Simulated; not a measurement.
# Cu4GaHo, r2SCAN: a self-consistent calculation at fixed positions

Program: an electronic-structure code (development build), plane waves with its own PAW datasets. The cell is a known structure type with other elements put in, then strained and with its atoms displaced. It was generated, and needn't be a real material.

## Input

Lengths are in Å, energies in eV and positions fractional. Keys for the starting density, mixing and convergence are left out.

```yaml
crystal:
  lattice:
    - [0.050555, 3.514283, 3.610432]
    - [3.598254, 0.033346, 3.627642]
    - [3.593169, 3.526408, 0.03843]
  atoms:
    - { symbol: Cu, position: [0.35114, 0.400156, 0.395659] }
    - { symbol: Cu, position: [0.954688, 0.315876, 0.364804] }
    - { symbol: Cu, position: [0.365049, 0.380468, 0.931413] }
    - { symbol: Cu, position: [0.426991, 0.874081, 0.371675] }
    - { symbol: Ga, position: [0.003732, 0.978056, 0.033654] }
    - { symbol: Ho, position: [0.743136, 0.735482, 0.750552] }
kpoints:
  mp_grid: { grid: [5, 5, 5], shift: [0.0, 0.0, 0.5] }
magnetization:
  spin_polarized: false
scf:
  occupations: { method: fermi_dirac }
  lower_state_search: standard
hamiltonian:
  pseudopotentials: { kind: paw }
  xc: r2scan
basis:
  ecutwfc: 500
```

## Result

- Free energy: -41643.7825 eV per cell, -6940.6304 eV per atom (its zero depends on the PAW datasets)
- Energy extrapolated to zero smearing: -41643.5821 eV per cell
- Valence electrons: 110
- k-points at the start of the run: 63
- Spin: not polarised

Electrons near each atom are the smooth valence density's integral over a sphere (radii in Å: Cu 1.40, Ga 1.40, Ho 1.40). The spheres may overlap, only waves up to 11 Å⁻¹ are summed, and the values aren't ionic charges.

| Atom | Electrons |
|---|---|
| Cu 1 | 18.74 |
| Cu 2 | 18.87 |
| Cu 3 | 18.85 |
| Cu 4 | 18.80 |
| Ga 5 | 11.97 |
| Ho 6 | 19.03 |

Long-wave Fourier components of the smooth valence density, as its integral over the cell times exp(-iG·r), in electrons:

| h k l | d, Å | Re | Im |
|---|---|---|---|
| 1 1 1 | 4.154 | -3.22 | 11.3 |
| 0 1 0 | 4.102 | -11.3 | -6.57 |
| 0 0 1 | 4.096 | -9.91 | -13.3 |
| 1 0 0 | 4.077 | -9.67 | -12.2 |
| 1 1 0 | 3.599 | -12.4 | 0.03 |
| 0 1 1 | 3.570 | -12.8 | -3.00 |
| 1 0 1 | 3.503 | -12.0 | -1.51 |
| 1 2 1 | 2.554 | 19.6 | 10.1 |
| 2 1 1 | 2.518 | 18.9 | -3.25 |
| 1 1 2 | 2.517 | 22.4 | 7.24 |
| 1 0 -1 | 2.515 | 21.7 | 2.95 |
| 0 1 -1 | 2.503 | 19.4 | 3.55 |
| 1 -1 0 | 2.485 | 24.5 | 17.9 |
| 2 2 1 | 2.179 | 25.7 | 20.4 |

This state isn't known to be the ground state.
